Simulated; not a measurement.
# O8Br2La2Ti2, a composed functional: a self-consistent calculation at fixed positions

Program: an electronic-structure code (development build), plane waves with its own PAW datasets. The cell is a known structure type with other elements put in, at an estimated volume. It was generated, and needn't be a real material.

## Input

Lengths are in Å, energies in eV and positions fractional. Keys for the starting density, mixing and convergence are left out.

```yaml
crystal:
  lattice:
    - [3.852596, 0.0, 0.0]
    - [0.0, 3.852596, 0.0]
    - [0.0, 0.0, 13.648893]
  atoms:
    - { symbol: O, position: [0.0, 0.0, 0.241] }
    - { symbol: O, position: [0.5, 0.5, 0.241] }
    - { symbol: O, position: [0.5, 0.5, 0.759] }
    - { symbol: O, position: [0.0, 0.0, 0.759] }
    - { symbol: Br, position: [0.0, 0.5, 0.5806] }
    - { symbol: Br, position: [0.5, 0.0, 0.4194] }
    - { symbol: La, position: [0.0, 0.5, 0.8908] }
    - { symbol: La, position: [0.5, 0.0, 0.1092] }
    - { symbol: Ti, position: [0.0, 0.5, 0.276] }
    - { symbol: Ti, position: [0.5, 0.0, 0.724] }
    - { symbol: O, position: [0.0, 0.5, 0.077] }
    - { symbol: O, position: [0.5, 0.0, 0.923] }
    - { symbol: O, position: [0.0, 0.5, 0.404] }
    - { symbol: O, position: [0.5, 0.0, 0.596] }
kpoints:
  mp_grid: { grid: [5, 5, 2], shift: [0.0, 0.0, 0.5] }
magnetization:
  spin_polarized: false
scf:
  occupations: { method: fermi_dirac, width: 0.0143 }
  lower_state_search: "off"
hamiltonian:
  pseudopotentials: { kind: paw }
  xc: { exchange: r2scan, correlation: pbe }
basis:
  ecutwfc: 500
```

## Result

- Free energy: -27681.3715 eV per cell, -1977.2408 eV per atom (its zero depends on the PAW datasets)
- Energy extrapolated to zero smearing: -27681.3652 eV per cell
- Valence electrons: 108
- k-points at the start of the run: 6
- Spin: not polarised

Electrons near each atom are the smooth valence density's integral over a sphere (radii in Å: O 0.95, Br 1.40, La 1.40, Ti 1.40). The spheres may overlap, only waves up to 11 Å⁻¹ are summed, and the values aren't ionic charges.

| Atom | Electrons |
|---|---|
| O 1 | 5.75 |
| O 2 | 5.75 |
| O 3 | 5.75 |
| O 4 | 5.75 |
| Br 5 | 5.79 |
| Br 6 | 5.79 |
| La 7 | 8.07 |
| La 8 | 8.07 |
| Ti 9 | 11.92 |
| Ti 10 | 11.92 |
| O 11 | 5.62 |
| O 12 | 5.62 |
| O 13 | 5.57 |
| O 14 | 5.57 |

Long-wave Fourier components of the smooth valence density, as its integral over the cell times exp(-iG·r), in electrons:

| h k l | d, Å | Re | Im |
|---|---|---|---|
| 0 0 1 | 13.649 | 2.59 | 0.00 |
| 0 0 2 | 6.824 | -22.6 | 0.00 |
| 0 0 3 | 4.550 | 2.05 | 0.00 |
| 0 1 1 | 3.708 | 0.00 | 16.0 |
| 0 1 -1 | 3.708 | 0.00 | -16.0 |
| 1 0 1 | 3.708 | 0.00 | -16.0 |
| 1 0 -1 | 3.708 | 0.00 | 16.0 |
| 0 0 4 | 3.412 | 8.78 | 0.00 |
| 0 1 2 | 3.355 | 0.00 | -9.33 |
| 0 1 -2 | 3.355 | 0.00 | 9.33 |
| 1 0 2 | 3.355 | 0.00 | 9.33 |
| 1 0 -2 | 3.355 | 0.00 | -9.33 |
| 0 1 3 | 2.940 | 0.00 | -7.01 |
| 0 1 -3 | 2.940 | 0.00 | 7.01 |

This state isn't known to be the ground state.
